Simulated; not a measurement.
# Mo3S4, PBEsol +U: a self-consistent calculation at fixed positions

Program: an electronic-structure code (development build), plane waves with its own PAW datasets. The cell is a known structure type with other elements put in, at an estimated volume. It was generated, and needn't be a real material.

## Input

Lengths are in Å, energies in eV and positions fractional. Keys for the starting density, mixing and convergence are left out.

```yaml
crystal:
  lattice:
    - [0.0, 3.49009661, 0.0]
    - [5.79714415, 0.0, 0.0]
    - [-2.74836943, 1.74504831, -5.73612899]
  atoms:
    - { symbol: Mo, position: [0.0, 0.0, 0.0], spin: 2.0 }
    - { symbol: Mo, position: [0.263, 0.725, 0.474], spin: 2.0 }
    - { symbol: Mo, position: [0.737, 0.275, 0.526], spin: 2.0 }
    - { symbol: S, position: [0.3635, 0.9915, 0.273] }
    - { symbol: S, position: [0.6365, 0.0085, 0.727] }
    - { symbol: S, position: [0.876, 0.444, 0.248] }
    - { symbol: S, position: [0.124, 0.556, 0.752] }
kpoints:
  mp_grid: { grid: [5, 4, 3], shift: [0.0, 0.0, 0.5] }
magnetization:
  spin_polarized: true
scf:
  occupations: { method: methfessel_paxton, width: 0.2512 }
hamiltonian:
  pseudopotentials: { kind: paw }
  xc: pbesol
  hubbard:
    projectors: all-electron-ortho-atomic
    sites:
      - { species: Mo, l: d, u_eff: 2.75 }
      - { species: S, l: p, u_eff: 0.0 }
    v: [{ species: [Mo, S], l: [d, p], v: 1.28, r_cut: 2.836 }]
basis:
  ecutwfc: 420
```

## Result

- Free energy: -18230.1510 eV per cell, -2604.3073 eV per atom (its zero depends on the PAW datasets)
- Energy extrapolated to zero smearing: -18230.1537 eV per cell
- Valence electrons: 66
- k-points at the start of the run: 31 (the crystal's symmetry wasn't imposed)
- Spin: collinear
- Total spin moment of the cell: about 0.5 μB

Electrons near each atom are the smooth valence density's integral over a sphere (radii in Å: Mo 1.40, S 1.32). The spheres may overlap, only waves up to 11 Å⁻¹ are summed, and the values aren't ionic charges. The spin moments are the program's own, from other spheres that don't overlap.

| Atom | Electrons | Spin moment, μB |
|---|---|---|
| Mo 1 | 12.90 | 0.30 |
| Mo 2 | 12.96 | 1.31 |
| Mo 3 | 12.97 | -1.31 |
| S 4 | 5.69 | -0.04 |
| S 5 | 5.69 | 0.03 |
| S 6 | 5.69 | 0.02 |
| S 7 | 5.69 | -0.01 |

Long-wave Fourier components of the smooth valence density, as its integral over the cell times exp(-iG·r), in electrons:

| h k l | d, Å | Re | Im |
|---|---|---|---|
| 0 0 1 | 5.736 | -12.5 | 0.00 |
| 0 1 0 | 5.228 | 8.20 | 0.00 |
| 0 1 -1 | 5.119 | 12.3 | 0.00 |
| 1 0 1 | 3.339 | 7.49 | -0.01 |
| 1 0 0 | 3.339 | 7.49 | 0.01 |
| 0 1 1 | 3.231 | 10.9 | 0.01 |
| 0 1 -2 | 3.154 | 10.9 | 0.00 |
| 1 -1 1 | 2.990 | 17.7 | 0.01 |
| 1 1 0 | 2.990 | 17.7 | 0.00 |
| 0 2 -1 | 2.898 | 17.8 | 0.00 |
| 0 0 2 | 2.868 | 11.9 | 0.00 |
| 1 1 1 | 2.666 | -13.0 | 0.01 |
| 1 -1 0 | 2.666 | -13.0 | -0.01 |
| 1 -1 2 | 2.637 | 0.55 | 0.00 |

This state isn't known to be the ground state.
